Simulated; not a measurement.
# Li2CaF8Hf, PBEsol: a self-consistent calculation at fixed positions

Program: an electronic-structure code (development build), plane waves with its own PAW datasets. The cell is strained, with displaced atoms. It was generated, and needn't be a real material.

## Input

Lengths are in Å, energies in eV and positions fractional. Keys for the starting density, mixing and convergence are left out.

```yaml
crystal:
  lattice:
    - [-0.088085, 5.213941, 0.065012]
    - [5.159826, -0.088085, -0.005302]
    - [2.541334, 2.495928, -5.334113]
  atoms:
    - { symbol: Li, position: [0.52115, 0.51011, 0.99343] }
    - { symbol: Ca, position: [0.997017, 0.017479, 0.982895] }
    - { symbol: F, position: [0.549564, 0.702539, 0.166795] }
    - { symbol: F, position: [0.29684, 0.719554, 0.791719] }
    - { symbol: F, position: [0.257981, 0.136381, 0.170719] }
    - { symbol: F, position: [0.884343, 0.459414, 0.816345] }
    - { symbol: F, position: [0.002975, 0.578782, 0.365706] }
    - { symbol: F, position: [0.404342, 0.349658, 0.644478] }
    - { symbol: F, position: [0.626783, 0.020842, 0.366076] }
    - { symbol: F, position: [0.983008, 0.988287, 0.669864] }
    - { symbol: Hf, position: [0.258747, 0.783866, 0.496584] }
    - { symbol: Li, position: [0.731188, 0.236129, 0.500243] }
kpoints:
  mp_grid: { grid: [4, 4, 4], shift: [0.0, 0.0, 0.0] }
magnetization:
  spin_polarized: false
scf:
  occupations: { method: cold, width: 0.1745 }
  lower_state_search: "off"
hamiltonian:
  pseudopotentials: { kind: paw }
  xc: pbesol
basis:
  ecutwfc: 420
```

## Result

- Free energy: -24220.5525 eV per cell, -2018.3794 eV per atom (its zero depends on the PAW datasets)
- Energy extrapolated to zero smearing: -24220.5525 eV per cell
- Valence electrons: 98
- k-points at the start of the run: 36
- Spin: not polarised

Electrons near each atom are the smooth valence density's integral over a sphere (radii in Å: Li 1.40, Ca 1.40, F 0.96, Hf 1.40). The spheres may overlap, only waves up to 11 Å⁻¹ are summed, and the values aren't ionic charges.

| Atom | Electrons |
|---|---|
| Li 1 | 3.67 |
| Ca 2 | 8.56 |
| F 3 | 6.72 |
| F 4 | 6.82 |
| F 5 | 6.72 |
| F 6 | 6.73 |
| F 7 | 6.70 |
| F 8 | 6.71 |
| F 9 | 6.79 |
| F 10 | 6.77 |
| Hf 11 | 24.40 |
| Li 12 | 3.73 |

Long-wave Fourier components of the smooth valence density, as its integral over the cell times exp(-iG·r), in electrons:

| h k l | d, Å | Re | Im |
|---|---|---|---|
| 0 0 1 | 5.363 | -19.5 | 2.47 |
| 1 0 0 | 4.733 | 3.30 | -23.4 |
| 0 1 1 | 4.651 | -0.14 | -22.1 |
| 0 1 0 | 4.646 | 7.83 | 21.2 |
| 1 0 1 | 4.641 | 6.86 | 25.2 |
| 1 -1 0 | 3.729 | -13.9 | -2.52 |
| 1 1 1 | 3.605 | -14.4 | 6.52 |
| 1 -1 -1 | 3.089 | 25.1 | 2.59 |
| 1 -1 1 | 3.035 | 29.3 | 5.40 |
| 1 1 0 | 3.014 | 21.4 | -5.60 |
| 1 0 -1 | 2.983 | -0.27 | 5.61 |
| 1 1 2 | 2.970 | 18.8 | -6.08 |
| 0 1 2 | 2.940 | 1.47 | 5.09 |
| 0 1 -1 | 2.936 | -4.66 | -7.21 |

This state isn't known to be the ground state.
